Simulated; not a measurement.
# RbDyCs2Br6, r2SCAN: a self-consistent calculation at fixed positions

Program: an electronic-structure code (development build), plane waves with its own PAW datasets. The cell is a known structure type with other elements put in, at an estimated volume. It was generated, and needn't be a real material.

## Input

Lengths are in Å, energies in eV and positions fractional. Keys for the starting density, mixing and convergence are left out.

```yaml
crystal:
  lattice:
    - [0.0, 5.679215, 5.679215]
    - [5.679215, 0.0, 5.679215]
    - [5.679215, 5.679215, 0.0]
  atoms:
    - { symbol: Rb, position: [0.5, 0.5, 0.5] }
    - { symbol: Dy, position: [0.0, 0.0, 0.0] }
    - { symbol: Cs, position: [0.25, 0.25, 0.25] }
    - { symbol: Cs, position: [0.75, 0.75, 0.75] }
    - { symbol: Br, position: [0.7762, 0.2238, 0.2238] }
    - { symbol: Br, position: [0.2238, 0.7762, 0.2238] }
    - { symbol: Br, position: [0.2238, 0.7762, 0.7762] }
    - { symbol: Br, position: [0.7762, 0.2238, 0.7762] }
    - { symbol: Br, position: [0.2238, 0.2238, 0.7762] }
    - { symbol: Br, position: [0.7762, 0.7762, 0.2238] }
kpoints:
  mp_grid: { grid: [3, 3, 3], shift: [0.0, 0.0, 0.0] }
magnetization:
  spin_polarized: false
scf:
  occupations: { method: fermi_dirac, width: 0.0101 }
  lower_state_search: standard
hamiltonian:
  pseudopotentials: { kind: paw }
  xc: r2scan
basis:
  ecutwfc: 500
```

## Result

- Free energy: -42039.0160 eV per cell, -4203.9016 eV per atom (its zero depends on the PAW datasets)
- Energy extrapolated to zero smearing: -42039.0054 eV per cell
- Valence electrons: 89
- k-points at the start of the run: 14 (the crystal's symmetry wasn't imposed)
- Spin: not polarised

Electrons near each atom are the smooth valence density's integral over a sphere (radii in Å: Rb 1.40, Dy 1.40, Cs 1.40, Br 1.40). The spheres may overlap, only waves up to 11 Å⁻¹ are summed, and the values aren't ionic charges.

| Atom | Electrons |
|---|---|
| Rb 1 | 7.52 |
| Dy 2 | 18.23 |
| Cs 3 | 6.67 |
| Cs 4 | 6.67 |
| Br 5 | 6.23 |
| Br 6 | 6.23 |
| Br 7 | 6.23 |
| Br 8 | 6.23 |
| Br 9 | 6.23 |
| Br 10 | 6.23 |

Long-wave Fourier components of the smooth valence density, as its integral over the cell times exp(-iG·r), in electrons:

| h k l | d, Å | Re | Im |
|---|---|---|---|
| 0 0 1 | 6.558 | 16.1 | 0.00 |
| 0 1 0 | 6.558 | 16.1 | 0.00 |
| 1 0 0 | 6.558 | 16.1 | 0.00 |
| 1 1 1 | 6.558 | 16.1 | 0.00 |
| 0 1 1 | 5.679 | 23.1 | 0.00 |
| 1 0 1 | 5.679 | 23.1 | 0.00 |
| 1 1 0 | 5.679 | 23.1 | 0.00 |
| 1 2 1 | 4.016 | 22.0 | 0.00 |
| 2 1 1 | 4.016 | 22.0 | 0.00 |
| 0 1 -1 | 4.016 | 22.0 | 0.00 |
| 1 0 -1 | 4.016 | 22.0 | 0.00 |
| 1 1 2 | 4.016 | 22.0 | 0.00 |
| 1 -1 0 | 4.016 | 22.0 | 0.00 |
| 1 1 -1 | 3.425 | 7.77 | 0.00 |

This state isn't known to be the ground state.
